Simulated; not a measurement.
# Ba2F2Zn2Sb2, PBE: a self-consistent calculation at fixed positions

Program: an electronic-structure code (development build), plane waves with its own PAW datasets. The cell matches entry 7203813 of the Crystallography Open Database, at 1.036 times its volume per atom.

## Input

Lengths are in Å, energies in eV and positions fractional. Keys for the starting density, mixing and convergence are left out.

```yaml
crystal:
  lattice:
    - [4.491007, 0.0, 0.0]
    - [0.0, 4.491007, 0.0]
    - [0.0, 0.0, 9.894928]
  atoms:
    - { symbol: Ba, position: [0.75, 0.75, 0.35079] }
    - { symbol: Ba, position: [0.25, 0.25, 0.64921] }
    - { symbol: F, position: [0.25, 0.75, 0.5] }
    - { symbol: F, position: [0.75, 0.25, 0.5] }
    - { symbol: Zn, position: [0.25, 0.75, 0.0] }
    - { symbol: Zn, position: [0.75, 0.25, 0.0] }
    - { symbol: Sb, position: [0.25, 0.25, 0.16604] }
    - { symbol: Sb, position: [0.75, 0.75, 0.83396] }
kpoints:
  mp_grid: { grid: [4, 4, 2], shift: [0.0, 0.0, 0.5] }
magnetization:
  spin_polarized: false
scf:
  occupations: { method: fermi_dirac }
  lower_state_search: "off"
hamiltonian:
  pseudopotentials: { kind: paw }
  xc: pbe
basis:
  ecutwfc: 420
```

## Result

- Free energy: -33131.6992 eV per cell, -4141.4624 eV per atom (its zero depends on the PAW datasets)
- Energy extrapolated to zero smearing: -33131.6837 eV per cell
- Valence electrons: 88
- k-points at the start of the run: 6
- Spin: not polarised

Electrons near each atom are the smooth valence density's integral over a sphere (radii in Å: Ba 1.40, F 0.96, Zn 1.40, Sb 1.40). The spheres may overlap, only waves up to 11 Å⁻¹ are summed, and the values aren't ionic charges.

| Atom | Electrons |
|---|---|
| Ba 1 | 7.35 |
| Ba 2 | 7.35 |
| F 3 | 6.70 |
| F 4 | 6.70 |
| Zn 5 | 11.15 |
| Zn 6 | 11.15 |
| Sb 7 | 13.19 |
| Sb 8 | 13.19 |

Long-wave Fourier components of the smooth valence density, as its integral over the cell times exp(-iG·r), in electrons:

| h k l | d, Å | Re | Im |
|---|---|---|---|
| 0 0 1 | 9.895 | 13.1 | 0.00 |
| 0 0 2 | 4.947 | 17.8 | 0.00 |
| 0 1 1 | 4.090 | -10.6 | 0.00 |
| 0 1 -1 | 4.090 | 10.6 | 0.00 |
| 1 0 1 | 4.090 | -10.6 | 0.00 |
| 1 0 -1 | 4.090 | 10.6 | 0.00 |
| 0 1 2 | 3.325 | -24.6 | 0.00 |
| 0 1 -2 | 3.325 | 24.6 | 0.00 |
| 1 0 2 | 3.325 | -24.6 | 0.00 |
| 1 0 -2 | 3.325 | 24.6 | 0.00 |
| 0 0 3 | 3.298 | -5.47 | 0.00 |
| 1 1 0 | 3.176 | 2.55 | 0.00 |
| 1 -1 0 | 3.176 | -2.55 | 0.00 |
| 1 1 1 | 3.024 | 0.93 | 0.00 |

This state isn't known to be the ground state.
